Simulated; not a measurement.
# Ti4P4, PBE: a self-consistent calculation at fixed positions

Program: an electronic-structure code (development build), plane waves with its own PAW datasets. The cell is strained, with displaced atoms. It was generated, and needn't be a real material.

## Input

Lengths are in Å, energies in eV and positions fractional. Keys for the starting density, mixing and convergence are left out.

```yaml
crystal:
  lattice:
    - [3.428862, -0.008176, 0.006578]
    - [-1.721512, 3.010598, -0.017204]
    - [0.022001, -0.053743, 11.572959]
  atoms:
    - { symbol: Ti, position: [0.360766, 0.699961, 0.119986] }
    - { symbol: Ti, position: [0.643903, 0.300445, 0.62007] }
    - { symbol: Ti, position: [0.313355, 0.669255, 0.372107] }
    - { symbol: Ti, position: [0.683496, 0.351016, 0.876264] }
    - { symbol: P, position: [0.972553, 0.987928, 0.002133] }
    - { symbol: P, position: [0.009829, 0.989813, 0.500105] }
    - { symbol: P, position: [0.655683, 0.318019, 0.249988] }
    - { symbol: P, position: [0.326938, 0.642183, 0.741977] }
kpoints:
  mp_grid: { grid: [6, 6, 2], shift: [0.5, 0.0, 0.0] }
magnetization:
  spin_polarized: false
scf:
  occupations: { method: fermi_dirac }
  lower_state_search: "off"
hamiltonian:
  pseudopotentials: { kind: paw }
  xc: pbe
basis:
  ecutwfc: 420
```

## Result

- Free energy: -13030.3935 eV per cell, -1628.7992 eV per atom (its zero depends on the PAW datasets)
- Energy extrapolated to zero smearing: -13030.3243 eV per cell
- Valence electrons: 68
- k-points at the start of the run: 36
- Spin: not polarised

Electrons near each atom are the smooth valence density's integral over a sphere (radii in Å: Ti 1.40, P 1.39). The spheres may overlap, only waves up to 11 Å⁻¹ are summed, and the values aren't ionic charges.

| Atom | Electrons |
|---|---|
| Ti 1 | 11.30 |
| Ti 2 | 11.32 |
| Ti 3 | 11.25 |
| Ti 4 | 11.15 |
| P 5 | 5.03 |
| P 6 | 4.97 |
| P 7 | 4.93 |
| P 8 | 4.90 |

Long-wave Fourier components of the smooth valence density, as its integral over the cell times exp(-iG·r), in electrons:

| h k l | d, Å | Re | Im |
|---|---|---|---|
| 0 0 1 | 11.572 | -0.02 | -0.27 |
| 0 0 2 | 5.786 | 1.04 | -0.47 |
| 0 0 3 | 3.857 | 0.92 | 0.40 |
| 0 1 0 | 3.006 | -10.7 | 0.54 |
| 1 -1 0 | 2.985 | -14.1 | -0.43 |
| 1 0 0 | 2.973 | -13.2 | 0.18 |
| 0 1 -1 | 2.916 | -15.5 | 2.35 |
| 0 1 1 | 2.903 | 14.4 | 0.56 |
| 1 -1 1 | 2.896 | 14.3 | 1.55 |
| 0 0 4 | 2.893 | -21.4 | -1.83 |
| 1 -1 -1 | 2.885 | -12.8 | -0.04 |
| 1 0 -1 | 2.880 | 13.7 | 1.39 |
| 1 0 1 | 2.878 | -14.1 | 1.83 |
| 0 1 -2 | 2.678 | 4.32 | 3.13 |

This state isn't known to be the ground state.
